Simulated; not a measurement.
# In2Te4Ag2, r2SCAN: a self-consistent calculation at fixed positions

Program: an electronic-structure code (development build), plane waves with its own PAW datasets. The cell is a crystal's, with a point defect. It was generated, and needn't be a real material.

## Input

Lengths are in Å, energies in eV and positions fractional. Keys for the starting density, mixing and convergence are left out.

```yaml
crystal:
  lattice:
    - [-0.049922, 6.1866, -0.058637]
    - [6.397404, -0.049922, 0.002524]
    - [3.171266, 3.125822, -6.083043]
  atoms:
    - { symbol: In, position: [0.354239, 0.362846, 0.753599] }
    - { symbol: Te, position: [0.650942, 0.147867, 0.222469] }
    - { symbol: Te, position: [0.871854, 0.869342, 0.767384] }
    - { symbol: Te, position: [0.127065, 0.622802, 0.239077] }
    - { symbol: Te, position: [0.492093, 0.482007, 0.992453] }
    - { symbol: In, position: [0.290099, 0.766831, 0.449126] }
    - { symbol: Ag, position: [0.97257, 0.986519, 0.994815] }
    - { symbol: Ag, position: [0.734513, 0.275101, 0.489088] }
kpoints:
  mp_grid: { grid: [4, 3, 3], shift: [0.0, 0.5, 0.5] }
magnetization:
  spin_polarized: false
scf:
  occupations: { method: methfessel_paxton, width: 0.1237 }
  lower_state_search: "off"
hamiltonian:
  pseudopotentials: { kind: paw }
  xc: r2scan
basis:
  ecutwfc: 500
```

## Result

- Free energy: -54407.9813 eV per cell, -6800.9977 eV per atom (its zero depends on the PAW datasets)
- Energy extrapolated to zero smearing: -54407.9833 eV per cell
- Valence electrons: 128
- k-points at the start of the run: 19
- Spin: not polarised

Electrons near each atom are the smooth valence density's integral over a sphere (radii in Å: In 1.40, Te 1.40, Ag 1.40). The spheres may overlap, only waves up to 11 Å⁻¹ are summed, and the values aren't ionic charges.

| Atom | Electrons |
|---|---|
| In 1 | 11.59 |
| Te 2 | 14.29 |
| Te 3 | 14.24 |
| Te 4 | 14.27 |
| Te 5 | 14.26 |
| In 6 | 11.57 |
| Ag 7 | 18.34 |
| Ag 8 | 18.14 |

Long-wave Fourier components of the smooth valence density, as its integral over the cell times exp(-iG·r), in electrons:

| h k l | d, Å | Re | Im |
|---|---|---|---|
| 0 0 1 | 6.054 | 8.16 | -5.75 |
| 0 1 0 | 5.657 | 2.42 | -5.67 |
| 0 1 1 | 5.655 | 6.10 | 9.36 |
| 1 0 1 | 5.551 | 5.46 | -0.59 |
| 1 0 0 | 5.466 | 3.12 | 10.7 |
| 1 -1 0 | 4.482 | 0.48 | -1.03 |
| 1 1 1 | 4.412 | 3.74 | 5.27 |
| 1 -1 1 | 3.627 | 45.9 | 48.5 |
| 1 1 2 | 3.588 | 47.7 | -30.0 |
| 1 -1 -1 | 3.578 | 44.9 | -42.3 |
| 1 1 0 | 3.543 | 46.9 | 41.4 |
| 0 1 -1 | 3.414 | 6.57 | 2.59 |
| 0 1 2 | 3.413 | -4.13 | -6.80 |
| 1 0 2 | 3.410 | 0.10 | 8.55 |

This state isn't known to be the ground state.
